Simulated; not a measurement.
# S6Ag2Cl2Bi4, r2SCAN: a self-consistent calculation at fixed positions

Program: an electronic-structure code (development build), plane waves with its own PAW datasets. The cell is disordered. It was generated, and needn't be a real material.

## Input

Lengths are in Å, energies in eV and positions fractional. Keys for the starting density, mixing and convergence are left out.

```yaml
crystal:
  lattice:
    - [6.039025, -0.019537, 0.225877]
    - [-0.291753, 7.828109, 0.122966]
    - [1.552604, 0.077185, 7.363343]
  atoms:
    - { symbol: S, position: [0.612985, 0.373965, 0.251878] }
    - { symbol: S, position: [0.202655, 0.647654, 0.43784] }
    - { symbol: Ag, position: [0.890219, 0.799628, 0.201609] }
    - { symbol: Ag, position: [0.922622, 0.812581, 0.76526] }
    - { symbol: S, position: [0.435613, 0.699544, 0.088913] }
    - { symbol: S, position: [0.456004, 0.742576, 0.719761] }
    - { symbol: S, position: [0.711525, 0.472631, 0.897743] }
    - { symbol: S, position: [0.761771, 0.546221, 0.508444] }
    - { symbol: Cl, position: [0.911641, 0.262474, 0.640157] }
    - { symbol: Cl, position: [0.129, 0.547312, 0.939004] }
    - { symbol: Bi, position: [0.398862, 0.295661, 0.702206] }
    - { symbol: Bi, position: [0.246826, 0.027574, 0.423135] }
    - { symbol: Bi, position: [0.567866, 0.067904, 0.007666] }
    - { symbol: Bi, position: [0.045587, 0.199571, 0.100166] }
kpoints:
  mp_grid: { grid: [3, 3, 3], shift: [0.5, 0.5, 0.5] }
magnetization:
  spin_polarized: false
scf:
  occupations: { method: fermi_dirac }
  lower_state_search: "off"
hamiltonian:
  pseudopotentials: { kind: paw }
  xc: r2scan
basis:
  ecutwfc: 500
```

## Result

- Free energy: -72447.0972 eV per cell, -5174.7927 eV per atom (its zero depends on the PAW datasets)
- Energy extrapolated to zero smearing: -72446.9625 eV per cell
- Valence electrons: 148
- k-points at the start of the run: 14
- Spin: not polarised

Electrons near each atom are the smooth valence density's integral over a sphere (radii in Å: S 1.32, Ag 1.40, Cl 1.28, Bi 1.40). The spheres may overlap, only waves up to 11 Å⁻¹ are summed, and the values aren't ionic charges.

| Atom | Electrons |
|---|---|
| S 1 | 5.03 |
| S 2 | 4.99 |
| Ag 3 | 17.80 |
| Ag 4 | 17.82 |
| S 5 | 4.99 |
| S 6 | 4.99 |
| S 7 | 5.03 |
| S 8 | 4.98 |
| Cl 9 | 6.20 |
| Cl 10 | 6.21 |
| Bi 11 | 12.62 |
| Bi 12 | 12.66 |
| Bi 13 | 12.70 |
| Bi 14 | 12.71 |

Long-wave Fourier components of the smooth valence density, as its integral over the cell times exp(-iG·r), in electrons:

| h k l | d, Å | Re | Im |
|---|---|---|---|
| 0 1 0 | 7.825 | 12.3 | 6.95 |
| 0 0 1 | 7.298 | 14.5 | 4.41 |
| 1 0 0 | 5.856 | 15.8 | 4.31 |
| 0 1 1 | 5.414 | 6.85 | -10.4 |
| 0 1 -1 | 5.263 | 1.22 | 10.1 |
| 1 0 1 | 5.232 | 1.38 | 6.99 |
| 1 -1 0 | 4.795 | 20.3 | -23.1 |
| 1 1 0 | 4.590 | -8.54 | 15.9 |
| 1 -1 1 | 4.391 | -2.90 | 16.9 |
| 1 1 1 | 4.309 | -21.0 | 12.7 |
| 1 0 -1 | 4.105 | 1.89 | 19.4 |
| 0 2 0 | 3.913 | -24.7 | 2.71 |
| 1 -1 -1 | 3.709 | -5.41 | 14.4 |
| 0 0 2 | 3.649 | -12.0 | -13.1 |

This state isn't known to be the ground state.
